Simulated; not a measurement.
# Ru2Cl6, PBE: a self-consistent calculation at fixed positions

Program: an electronic-structure code (development build), plane waves with its own PAW datasets. The cell is a known structure type with other elements put in, then strained and with its atoms displaced. It was generated, and needn't be a real material.

## Input

Lengths are in Å, energies in eV and positions fractional. Keys for the starting density, mixing and convergence are left out.

```yaml
crystal:
  lattice:
    - [0.137147, 4.524544, 0.124125]
    - [4.455395, 0.137147, 0.079928]
    - [2.131378, 2.074772, -9.169742]
  atoms:
    - { symbol: Ru, position: [0.103995, 0.14563, 0.750078] }
    - { symbol: Ru, position: [0.859611, 0.924881, 0.252833] }
    - { symbol: Cl, position: [0.527983, 0.985338, 0.996116] }
    - { symbol: Cl, position: [0.015642, 0.455943, 0.992522] }
    - { symbol: Cl, position: [0.75988, 0.282442, 0.487054] }
    - { symbol: Cl, position: [0.233126, 0.80861, 0.488149] }
    - { symbol: Cl, position: [0.606879, 0.617939, 0.711949] }
    - { symbol: Cl, position: [0.395171, 0.331715, 0.278594] }
kpoints:
  mp_grid: { grid: [4, 4, 2], shift: [0.5, 0.0, 0.0] }
magnetization:
  spin_polarized: false
scf:
  occupations: { method: fermi_dirac }
  lower_state_search: "off"
hamiltonian:
  pseudopotentials: { kind: paw }
  xc: pbe
basis:
  ecutwfc: 420
```

## Result

- Free energy: -18225.6537 eV per cell, -2278.2067 eV per atom (its zero depends on the PAW datasets)
- Energy extrapolated to zero smearing: -18225.3079 eV per cell
- Valence electrons: 74
- k-points at the start of the run: 16
- Spin: not polarised

Electrons near each atom are the smooth valence density's integral over a sphere (radii in Å: Ru 1.40, Cl 1.28). The spheres may overlap, only waves up to 11 Å⁻¹ are summed, and the values aren't ionic charges.

| Atom | Electrons |
|---|---|
| Ru 1 | 14.23 |
| Ru 2 | 14.26 |
| Cl 3 | 5.98 |
| Cl 4 | 5.98 |
| Cl 5 | 6.00 |
| Cl 6 | 6.01 |
| Cl 7 | 6.00 |
| Cl 8 | 6.03 |

Long-wave Fourier components of the smooth valence density, as the integral over the cell of the density times exp(-iG·r), in electrons:

| h k l | d, Å | Re | Im |
|---|---|---|---|
| 0 0 1 | 9.257 | -2.89 | -0.61 |
| 0 0 2 | 4.629 | -13.7 | 2.28 |
| 1 0 0 | 4.440 | 10.3 | 2.51 |
| 0 1 0 | 4.357 | 13.0 | -6.29 |
| 1 0 1 | 4.332 | 11.4 | 2.11 |
| 0 1 1 | 4.292 | 7.95 | -5.59 |
| 1 0 -1 | 3.740 | -9.59 | -1.92 |
| 0 1 -1 | 3.666 | -6.76 | 3.58 |
| 1 0 2 | 3.554 | -6.94 | -0.48 |
| 0 1 2 | 3.553 | -8.15 | 4.64 |
| 1 1 1 | 3.267 | 12.5 | -0.26 |
| 1 1 0 | 3.143 | 2.02 | -2.50 |
| 0 0 3 | 3.086 | 4.82 | -0.56 |
| 1 -1 0 | 3.077 | 11.8 | 5.49 |

This state isn't known to be the ground state.
